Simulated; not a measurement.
# Sc4Pt6Si4, a composed functional: a self-consistent calculation at fixed positions

Program: an electronic-structure code (development build), plane waves with its own PAW datasets. The cell is strained, with displaced atoms. It was generated, and needn't be a real material.

## Input

Lengths are in Å, energies in eV and positions fractional. Keys for the starting density, mixing and convergence are left out.

```yaml
crystal:
  lattice:
    - [6.198166, -0.160488, -0.074903]
    - [-0.219425, 8.368898, 0.212943]
    - [-0.047574, 0.098922, 4.085454]
  atoms:
    - { symbol: Sc, position: [0.391219, 0.176461, 0.007842] }
    - { symbol: Sc, position: [0.605322, 0.840928, 0.007658] }
    - { symbol: Sc, position: [0.909105, 0.33236, 0.025843] }
    - { symbol: Sc, position: [0.110175, 0.671382, 0.998563] }
    - { symbol: Pt, position: [0.191881, 0.423818, 0.48037] }
    - { symbol: Pt, position: [0.812024, 0.600754, 0.496982] }
    - { symbol: Pt, position: [0.700023, 0.074321, 0.500281] }
    - { symbol: Pt, position: [0.300152, 0.927324, 0.503595] }
    - { symbol: Pt, position: [0.002157, 0.00033, 0.992063] }
    - { symbol: Pt, position: [0.481848, 0.492194, 0.984526] }
    - { symbol: Si, position: [0.06972, 0.142868, 0.50155] }
    - { symbol: Si, position: [0.932374, 0.843835, 0.490556] }
    - { symbol: Si, position: [0.571767, 0.358785, 0.471362] }
    - { symbol: Si, position: [0.427513, 0.660362, 0.522904] }
kpoints:
  mp_grid: { grid: [3, 2, 5], shift: [0.5, 0.0, 0.5] }
magnetization:
  spin_polarized: false
scf:
  occupations: { method: fermi_dirac }
  lower_state_search: "off"
hamiltonian:
  pseudopotentials: { kind: paw }
  xc: { exchange: r2scan, correlation: pbe }
basis:
  ecutwfc: 500
```

## Result

- Free energy: -86342.5154 eV per cell, -6167.3225 eV per atom (its zero depends on the PAW datasets)
- Energy extrapolated to zero smearing: -86342.4694 eV per cell
- Valence electrons: 168
- k-points at the start of the run: 16
- Spin: not polarised

Electrons near each atom are the smooth valence density's integral over a sphere (radii in Å: Sc 1.40, Pt 1.40, Si 1.40). The spheres may overlap, only waves up to 11 Å⁻¹ are summed, and the values aren't ionic charges.

| Atom | Electrons |
|---|---|
| Sc 1 | 9.70 |
| Sc 2 | 9.67 |
| Sc 3 | 9.63 |
| Sc 4 | 9.69 |
| Pt 5 | 17.41 |
| Pt 6 | 17.46 |
| Pt 7 | 17.35 |
| Pt 8 | 17.45 |
| Pt 9 | 17.52 |
| Pt 10 | 17.47 |
| Si 11 | 4.41 |
| Si 12 | 4.62 |
| Si 13 | 4.10 |
| Si 14 | 4.14 |

Long-wave Fourier components of the smooth valence density, as its integral over the cell times exp(-iG·r), in electrons:

| h k l | d, Å | Re | Im |
|---|---|---|---|
| 0 1 0 | 8.353 | 1.88 | 1.16 |
| 1 0 0 | 6.191 | 2.48 | -3.30 |
| 1 -1 0 | 5.100 | 6.38 | 1.86 |
| 1 1 0 | 4.856 | 1.44 | 4.61 |
| 0 2 0 | 4.176 | 36.8 | 0.38 |
| 0 0 1 | 4.081 | -3.95 | -1.79 |
| 0 1 1 | 3.739 | -3.34 | -1.21 |
| 0 1 -1 | 3.598 | 0.97 | -4.14 |
| 1 -2 0 | 3.548 | -23.1 | -1.08 |
| 1 0 -1 | 3.442 | -1.27 | -0.69 |
| 1 2 0 | 3.383 | 20.6 | -5.77 |
| 1 0 1 | 3.374 | -1.03 | -4.03 |
| 1 -1 -1 | 3.263 | 21.5 | -0.75 |
| 1 1 1 | 3.142 | 24.3 | 4.17 |

This state isn't known to be the ground state.
